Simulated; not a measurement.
# ZnSO6La2, a composed functional: a self-consistent calculation at fixed positions

Program: an electronic-structure code (development build), plane waves with its own PAW datasets. The cell is a known structure type with other elements put in, at an estimated volume, with no exact symmetry. It was generated, and needn't be a real material.

## Input

Lengths are in Å, energies in eV and positions fractional. Keys for the starting density, mixing and convergence are left out.

```yaml
crystal:
  lattice:
    - [-0.02137603, 4.08556355, 4.01319199]
    - [4.05733033, -0.00314065, 3.99495661]
    - [4.04339727, 4.05339511, 0.01079142]
  atoms:
    - { symbol: Zn, position: [0.506392, 0.486496, 0.50209] }
    - { symbol: S, position: [0.0031, 0.994964, 0.001803] }
    - { symbol: O, position: [0.729126, 0.271378, 0.27539] }
    - { symbol: O, position: [0.277155, 0.736447, 0.27153] }
    - { symbol: O, position: [0.275574, 0.727645, 0.723619] }
    - { symbol: O, position: [0.727719, 0.283154, 0.723382] }
    - { symbol: O, position: [0.268289, 0.284783, 0.724706] }
    - { symbol: O, position: [0.725718, 0.71413, 0.285971] }
    - { symbol: La, position: [0.249595, 0.241838, 0.254588] }
    - { symbol: La, position: [0.732064, 0.741383, 0.758374] }
kpoints:
  mp_grid: { grid: [4, 4, 4], shift: [0.0, 0.0, 0.0] }
magnetization:
  spin_polarized: false
scf:
  occupations: { method: fermi_dirac }
  lower_state_search: "off"
hamiltonian:
  pseudopotentials: { kind: paw }
  xc: { exchange: r2scan, correlation: pbesol }
basis:
  ecutwfc: 500
```

## Result

- Free energy: -20209.8086 eV per cell, -2020.9809 eV per atom (its zero depends on the PAW datasets)
- Energy extrapolated to zero smearing: -20209.7915 eV per cell
- Valence electrons: 76
- k-points at the start of the run: 36
- Spin: not polarised

Electrons near each atom are the smooth valence density's integral over a sphere (radii in Å: Zn 1.40, S 1.32, O 0.95, La 1.40). The spheres may overlap, only waves up to 11 Å⁻¹ are summed, and the values aren't ionic charges.

| Atom | Electrons |
|---|---|
| Zn 1 | 13.94 |
| S 2 | 4.89 |
| O 3 | 5.68 |
| O 4 | 5.64 |
| O 5 | 5.64 |
| O 6 | 5.67 |
| O 7 | 5.69 |
| O 8 | 5.67 |
| La 9 | 7.93 |
| La 10 | 7.93 |

Long-wave Fourier components of the smooth valence density, as its integral over the cell times exp(-iG·r), in electrons:

| h k l | d, Å | Re | Im |
|---|---|---|---|
| 1 0 0 | 4.696 | -11.4 | 0.32 |
| 0 1 0 | 4.668 | -11.4 | -0.65 |
| 1 1 1 | 4.664 | -10.5 | -0.13 |
| 0 0 1 | 4.647 | -11.3 | 0.12 |
| 1 0 1 | 4.071 | 12.2 | -1.10 |
| 0 1 1 | 4.061 | 12.2 | -0.25 |
| 1 1 0 | 3.999 | 12.5 | -1.97 |
| 1 -1 0 | 2.888 | 9.52 | -1.21 |
| 2 1 1 | 2.863 | 9.48 | 1.21 |
| 1 1 2 | 2.863 | 9.57 | 0.39 |
| 1 0 -1 | 2.852 | 9.51 | -0.08 |
| 1 2 1 | 2.847 | 9.48 | 0.96 |
| 0 1 -1 | 2.842 | 9.70 | 1.93 |
| 2 0 1 | 2.461 | -3.41 | 0.64 |

This state isn't known to be the ground state.
